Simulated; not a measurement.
# S2SbCo2, r2SCAN: a self-consistent calculation at fixed positions

Program: an electronic-structure code (development build), plane waves with its own PAW datasets. The cell is a known structure type with other elements put in, at an estimated volume. It was generated, and needn't be a real material.

## Input

Lengths are in Å, energies in eV and positions fractional. Keys for the starting density, mixing and convergence are left out.

```yaml
crystal:
  lattice:
    - [0.0, 3.744369, 0.0]
    - [3.744369, 0.0, 0.0]
    - [1.872185, 1.872185, -6.483834]
  atoms:
    - { symbol: S, position: [0.3474, 0.3474, 0.3052] }
    - { symbol: S, position: [0.6526, 0.6526, 0.6948] }
    - { symbol: Sb, position: [0.0, 0.0, 0.0] }
    - { symbol: Co, position: [0.75, 0.25, 0.5] }
    - { symbol: Co, position: [0.25, 0.75, 0.5] }
kpoints:
  mp_grid: { grid: [5, 5, 3], shift: [0.5, 0.5, 0.5] }
magnetization:
  spin_polarized: false
scf:
  occupations: { method: fermi_dirac }
  lower_state_search: "off"
hamiltonian:
  pseudopotentials: { kind: paw }
  xc: r2scan
basis:
  ecutwfc: 500
```

## Result

- Free energy: -18573.2052 eV per cell, -3714.6410 eV per atom (its zero depends on the PAW datasets)
- Energy extrapolated to zero smearing: -18573.1119 eV per cell
- Valence electrons: 61
- k-points at the start of the run: 24
- Spin: not polarised

Electrons near each atom are the smooth valence density's integral over a sphere (radii in Å: S 1.32, Sb 1.40, Co 1.39). The spheres may overlap, only waves up to 11 Å⁻¹ are summed, and the values aren't ionic charges.

| Atom | Electrons |
|---|---|
| S 1 | 5.50 |
| S 2 | 5.50 |
| Sb 3 | 12.84 |
| Co 4 | 17.07 |
| Co 5 | 17.07 |

Long-wave Fourier components of the smooth valence density, as its integral over the cell times exp(-iG·r), in electrons:

| h k l | d, Å | Re | Im |
|---|---|---|---|
| 0 0 1 | 6.484 | -21.9 | 0.00 |
| 0 1 0 | 3.597 | 6.17 | 0.00 |
| 0 1 1 | 3.597 | 6.17 | 0.00 |
| 1 0 0 | 3.597 | 6.17 | 0.00 |
| 1 0 1 | 3.597 | 6.17 | 0.00 |
| 0 0 2 | 3.242 | 31.1 | 0.00 |
| 0 1 2 | 2.830 | 12.8 | 0.00 |
| 0 1 -1 | 2.830 | 12.8 | 0.00 |
| 1 0 2 | 2.830 | 12.8 | 0.00 |
| 1 0 -1 | 2.830 | 12.8 | 0.00 |
| 1 -1 0 | 2.648 | -11.7 | 0.00 |
| 1 1 1 | 2.648 | -11.7 | 0.00 |
| 1 1 0 | 2.451 | 28.6 | 0.00 |
| 1 1 2 | 2.451 | 28.6 | 0.00 |

This state isn't known to be the ground state.
